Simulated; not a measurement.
# As4, PBE: a self-consistent calculation at fixed positions

Program: an electronic-structure code (development build), plane waves with its own PAW datasets. The cell is strained, with displaced atoms. It was generated, and needn't be a real material.

## Input

Lengths are in Å, energies in eV and positions fractional. Keys for the starting density, mixing and convergence are left out.

```yaml
crystal:
  lattice:
    - [3.700012, 2.101527, -3.464341]
    - [-1.857669, 3.169221, 0.002258]
    - [1.874049, 1.068302, 3.500881]
  atoms:
    - { symbol: As, position: [0.277516, 0.495774, 0.951008] }
    - { symbol: As, position: [0.776331, 0.989795, 0.463941] }
    - { symbol: As, position: [0.223195, 0.002575, 0.543196] }
    - { symbol: As, position: [0.72911, 0.488667, 0.030341] }
kpoints:
  mp_grid: { grid: [4, 5, 5], shift: [0.5, 0.5, 0.5] }
magnetization:
  spin_polarized: false
scf:
  occupations: { method: fermi_dirac }
  lower_state_search: "off"
hamiltonian:
  pseudopotentials: { kind: paw }
  xc: pbe
basis:
  ecutwfc: 420
```

## Result

- Free energy: -19424.3342 eV per cell, -4856.0836 eV per atom (its zero depends on the PAW datasets)
- Energy extrapolated to zero smearing: -19424.3245 eV per cell
- Valence electrons: 60
- k-points at the start of the run: 50
- Spin: not polarised

Electrons near each atom are the smooth valence density's integral over a sphere (radii in Å: As 1.40). The spheres may overlap, only waves up to 11 Å⁻¹ are summed, and the values aren't ionic charges.

| Atom | Electrons |
|---|---|
| As 1 | 14.10 |
| As 2 | 14.06 |
| As 3 | 14.11 |
| As 4 | 14.05 |

Long-wave Fourier components of the smooth valence density, as its integral over the cell times exp(-iG·r), in electrons:

| h k l | d, Å | Re | Im |
|---|---|---|---|
| 1 0 0 | 5.440 | 0.38 | 0.09 |
| 0 0 1 | 4.077 | -0.04 | 1.83 |
| 0 1 0 | 3.673 | 0.01 | -0.56 |
| 1 0 -1 | 3.489 | -17.3 | 0.47 |
| 1 0 1 | 3.075 | 3.64 | 0.04 |
| 1 -1 0 | 3.061 | 6.79 | -0.28 |
| 1 1 0 | 3.028 | 6.04 | 0.16 |
| 0 1 -1 | 2.739 | -36.6 | -0.68 |
| 2 0 0 | 2.720 | -35.6 | 0.69 |
| 0 1 1 | 2.719 | -36.1 | -1.99 |
| 1 -1 -1 | 2.531 | -1.30 | -0.82 |
| 1 1 -1 | 2.528 | 0.78 | -0.51 |
| 2 0 -1 | 2.413 | -0.20 | 1.79 |
| 1 -1 1 | 2.372 | -1.30 | 0.01 |

This state isn't known to be the ground state.
